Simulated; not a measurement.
# Ba8Cd8As12, PBE: a self-consistent calculation at fixed positions

Program: an electronic-structure code (development build), plane waves with its own PAW datasets. The cell is a slab in vacuum. It was generated, and needn't be a real material.

## Input

Lengths are in Å, energies in eV and positions fractional. Keys for the starting density, mixing and convergence are left out.

```yaml
crystal:
  lattice:
    - [10.417739, 0.0, 0.0]
    - [0.962384, 4.287356, 0.0]
    - [0.0, 0.0, 26.279352]
  atoms:
    - { symbol: Ba, position: [0.320774, 0.005025, 0.146236] }
    - { symbol: Ba, position: [0.25174, 0.565095, 0.465987] }
    - { symbol: Ba, position: [0.611299, 0.346739, 0.229515] }
    - { symbol: Ba, position: [0.597526, 0.832262, 0.545012] }
    - { symbol: Ba, position: [0.91431, 0.272564, 0.125171] }
    - { symbol: Ba, position: [0.882988, 0.643093, 0.42002] }
    - { symbol: Ba, position: [0.040626, 0.162868, 0.277841] }
    - { symbol: Ba, position: [0.908174, 0.694436, 0.589069] }
    - { symbol: Cd, position: [0.642982, 0.787377, 0.12501] }
    - { symbol: Cd, position: [0.607131, 0.410285, 0.431104] }
    - { symbol: Cd, position: [0.293135, 0.59214, 0.265379] }
    - { symbol: Cd, position: [0.203464, 0.026649, 0.583787] }
    - { symbol: Cd, position: [0.655581, 0.405241, 0.025338] }
    - { symbol: Cd, position: [0.583706, 0.883444, 0.350649] }
    - { symbol: Cd, position: [0.344321, 0.486043, 0.047927] }
    - { symbol: Cd, position: [0.318434, 0.069686, 0.353244] }
    - { symbol: As, position: [0.840685, 0.812059, 0.196913] }
    - { symbol: As, position: [0.784137, 0.267418, 0.519442] }
    - { symbol: As, position: [0.07307, 0.647098, 0.189302] }
    - { symbol: As, position: [0.005928, 0.214165, 0.500648] }
    - { symbol: As, position: [0.161589, 0.098062, 0.047345] }
    - { symbol: As, position: [0.120204, 0.644726, 0.363998] }
    - { symbol: As, position: [0.780499, 0.738719, 0.035201] }
    - { symbol: As, position: [0.745401, 0.295352, 0.352117] }
    - { symbol: As, position: [0.416886, 0.933293, 0.267747] }
    - { symbol: As, position: [0.32838, 0.529686, 0.571244] }
    - { symbol: As, position: [0.500433, 0.39317, 0.131539] }
    - { symbol: As, position: [0.461858, 0.940383, 0.432601] }
kpoints:
  mp_grid: { grid: [2, 4, 1], shift: [0.0, 0.5, 0.0] }
magnetization:
  spin_polarized: false
scf:
  occupations: { method: fermi_dirac, width: 0.027 }
  lower_state_search: "off"
hamiltonian:
  pseudopotentials: { kind: paw }
  xc: pbe
basis:
  ecutwfc: 420
```

## Result

- Free energy: -171913.0473 eV per cell, -6139.7517 eV per atom (its zero depends on the PAW datasets)
- Energy extrapolated to zero smearing: -171913.0268 eV per cell
- Valence electrons: 420
- k-points at the start of the run: 4
- Spin: not polarised

Electrons near each atom are the smooth valence density's integral over a sphere (radii in Å: Ba 1.40, Cd 1.40, As 1.40). The spheres may overlap, only waves up to 11 Å⁻¹ are summed, and the values aren't ionic charges.

| Atom | Electrons |
|---|---|
| Ba 1 | 7.52 |
| Ba 2 | 7.48 |
| Ba 3 | 7.50 |
| Ba 4 | 7.45 |
| Ba 5 | 7.49 |
| Ba 6 | 7.51 |
| Ba 7 | 7.43 |
| Ba 8 | 7.43 |
| Cd 9 | 18.90 |
| Cd 10 | 18.95 |
| Cd 11 | 19.03 |
| Cd 12 | 18.85 |
| Cd 13 | 18.92 |
| Cd 14 | 18.93 |
| Cd 15 | 18.67 |
| Cd 16 | 18.91 |
| As 17 | 14.23 |
| As 18 | 14.32 |
| As 19 | 14.14 |
| As 20 | 14.19 |
| As 21 | 13.82 |
| As 22 | 14.08 |
| As 23 | 14.23 |
| As 24 | 14.17 |
| As 25 | 14.53 |
| As 26 | 14.18 |
| As 27 | 14.34 |
| As 28 | 14.34 |

Long-wave Fourier components of the smooth valence density, as its integral over the cell times exp(-iG·r), in electrons:

| h k l | d, Å | Re | Im |
|---|---|---|---|
| 0 0 1 | 26.279 | -59.5 | -189 |
| 0 0 2 | 13.140 | 61.3 | -37.2 |
| 1 0 0 | 10.165 | -49.2 | -8.48 |
| 1 0 1 | 9.480 | -5.55 | 58.3 |
| 1 0 -1 | 9.480 | -5.76 | -17.8 |
| 0 0 3 | 8.760 | 4.83 | -32.5 |
| 1 0 2 | 8.040 | -6.84 | 6.13 |
| 1 0 -2 | 8.040 | -1.59 | 44.1 |
| 1 0 3 | 6.636 | 18.1 | 14.2 |
| 1 0 -3 | 6.636 | -67.7 | -61.2 |
| 0 0 4 | 6.570 | -11.3 | -67.3 |
| 1 0 4 | 5.518 | -16.6 | 10.2 |
| 1 0 -4 | 5.518 | 58.9 | -10.8 |
| 0 0 5 | 5.256 | 36.4 | 9.59 |

This state isn't known to be the ground state.
